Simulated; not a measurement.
# Au3Cd3I3, LC-ωPBE: a self-consistent calculation at fixed positions

Program: an electronic-structure code (development build), plane waves with its own PAW datasets. The cell is a known structure type with other elements put in, at an estimated volume. It was generated, and needn't be a real material.

## Input

Lengths are in Å, energies in eV and positions fractional. Keys for the starting density, mixing and convergence are left out.

```yaml
crystal:
  lattice:
    - [8.23462, 0.0, 0.0]
    - [-4.11731, 7.13139, 0.0]
    - [0.0, 0.0, 4.312471]
  atoms:
    - { symbol: Au, position: [0.0, 0.0, 0.0] }
    - { symbol: Cd, position: [0.7487, 0.0, 0.5] }
    - { symbol: Cd, position: [0.2513, 0.2513, 0.5] }
    - { symbol: Cd, position: [0.0, 0.7487, 0.5] }
    - { symbol: Au, position: [0.3333, 0.6667, 0.5] }
    - { symbol: Au, position: [0.6667, 0.3333, 0.5] }
    - { symbol: I, position: [0.40834, 0.0, 0.0] }
    - { symbol: I, position: [0.59166, 0.59166, 0.0] }
    - { symbol: I, position: [0.0, 0.40834, 0.0] }
kpoints:
  mp_grid: { grid: [2, 2, 3], shift: [0, 0, 0] }
magnetization:
  spin_polarized: false
scf:
  occupations: { method: fermi_dirac }
hamiltonian:
  pseudopotentials: { kind: paw }
  xc: lc_wpbe
basis:
  ecutwfc: 420
```

## Result

The hybrid ran on the mesh above. Its free energy and density were then corrected to a 3×3×4 mesh, by adding the change that a PBE run showed between the two meshes.

- Free energy: -86703.0525 eV per cell, -9633.6725 eV per atom (its zero depends on the PAW datasets)
- Valence electrons: 168
- k-points at the start of the run: 6
- Spin: not polarised

Electrons near each atom are the smooth valence density's integral over a sphere (radii in Å: Au 1.40, Cd 1.40, I 1.40). The spheres may overlap, only waves up to 11 Å⁻¹ are summed, and the values aren't ionic charges.

| Atom | Electrons |
|---|---|
| Au 1 | 17.70 |
| Cd 2 | 18.49 |
| Cd 3 | 18.53 |
| Cd 4 | 18.49 |
| Au 5 | 17.58 |
| Au 6 | 17.58 |
| I 7 | 14.98 |
| I 8 | 15.00 |
| I 9 | 14.98 |

Long-wave Fourier components of the smooth valence density, as its integral over the cell times exp(-iG·r), in electrons:

| h k l | d, Å | Re | Im |
|---|---|---|---|
| 1 -1 0 | 7.131 | 7.73 | 0.00 |
| 1 0 0 | 7.131 | 7.72 | -0.02 |
| 0 1 0 | 7.131 | 7.72 | -0.02 |
| 0 0 1 | 4.312 | -24.5 | 0.00 |
| 2 -1 0 | 4.117 | 11.5 | -6.73 |
| 1 -2 0 | 4.117 | 11.5 | 6.73 |
| 1 1 0 | 4.117 | 11.5 | 6.72 |
| 1 -1 1 | 3.690 | 4.44 | 0.00 |
| 1 -1 -1 | 3.690 | 4.44 | 0.00 |
| 1 0 1 | 3.690 | 4.44 | 0.03 |
| 1 0 -1 | 3.690 | 4.44 | 0.03 |
| 0 1 1 | 3.690 | 4.44 | 0.03 |
| 0 1 -1 | 3.690 | 4.44 | 0.03 |
| 2 -2 0 | 3.566 | 6.18 | 0.00 |

This state isn't known to be the ground state.
